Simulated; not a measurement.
# Rb2KF6V, PBE: a self-consistent calculation at fixed positions

Program: an electronic-structure code (development build), plane waves with its own PAW datasets. The cell is a slab in vacuum. It was generated, and needn't be a real material.

## Input

Lengths are in Å, energies in eV and positions fractional. Keys for the starting density, mixing and convergence are left out.

```yaml
crystal:
  lattice:
    - [6.337428, 0.0, 0.0]
    - [-2.923053, 13.776714, 0.0]
    - [0.0, 0.0, 10.754549]
  atoms:
    - { symbol: Rb, position: [0.282747, 0.488065, 0.121782] }
    - { symbol: Rb, position: [0.452907, 0.801074, 0.029543] }
    - { symbol: K, position: [0.885369, 0.64093, 0.070253] }
    - { symbol: F, position: [0.937578, 0.307818, 0.048202] }
    - { symbol: F, position: [0.806067, 0.467395, 0.129097] }
    - { symbol: F, position: [0.829112, 0.986277, 0.103855] }
    - { symbol: F, position: [0.971215, 0.812666, 0.013912] }
    - { symbol: F, position: [0.262957, 0.98421, 0.110044] }
    - { symbol: F, position: [0.481653, 0.311519, 0.039491] }
    - { symbol: V, position: [0.723118, 0.329685, 0.171347] }
kpoints:
  mp_grid: { grid: [3, 2, 1], shift: [0.5, 0.0, 0.0] }
magnetization:
  spin_polarized: false
scf:
  occupations: { method: fermi_dirac }
  lower_state_search: "off"
hamiltonian:
  pseudopotentials: { kind: paw }
  xc: pbe
basis:
  ecutwfc: 420
```

## Result

- Free energy: -15831.1459 eV per cell, -1583.1146 eV per atom (its zero depends on the PAW datasets)
- Energy extrapolated to zero smearing: -15830.7933 eV per cell
- Valence electrons: 82
- k-points at the start of the run: 4
- Spin: not polarised

Electrons near each atom are the smooth valence density's integral over a sphere (radii in Å: Rb 1.40, K 1.40, F 0.96, V 1.40). The spheres may overlap, only waves up to 11 Å⁻¹ are summed, and the values aren't ionic charges.

| Atom | Electrons |
|---|---|
| Rb 1 | 7.42 |
| Rb 2 | 7.41 |
| K 3 | 7.86 |
| F 4 | 6.61 |
| F 5 | 6.69 |
| F 6 | 6.44 |
| F 7 | 6.61 |
| F 8 | 6.45 |
| F 9 | 6.60 |
| V 10 | 11.98 |

Long-wave Fourier components of the smooth valence density, as its integral over the cell times exp(-iG·r), in electrons:

| h k l | d, Å | Re | Im |
|---|---|---|---|
| 0 1 0 | 13.777 | -11.7 | -3.82 |
| 0 0 1 | 10.755 | 63.7 | -39.5 |
| 0 1 1 | 8.477 | -14.8 | 10.8 |
| 0 1 -1 | 8.477 | 2.29 | -7.85 |
| 0 2 0 | 6.888 | -1.22 | 27.3 |
| 1 0 0 | 6.199 | 7.17 | 15.6 |
| 1 -1 0 | 6.151 | -9.11 | -15.7 |
| 0 2 1 | 5.801 | 8.62 | 12.4 |
| 0 2 -1 | 5.801 | -17.3 | 28.0 |
| 0 0 2 | 5.377 | 26.0 | -51.3 |
| 1 0 1 | 5.371 | 17.6 | 6.73 |
| 1 0 -1 | 5.371 | -4.32 | 12.1 |
| 1 -1 1 | 5.340 | -13.0 | -2.94 |
| 1 -1 -1 | 5.340 | 4.76 | -19.0 |

This state isn't known to be the ground state.
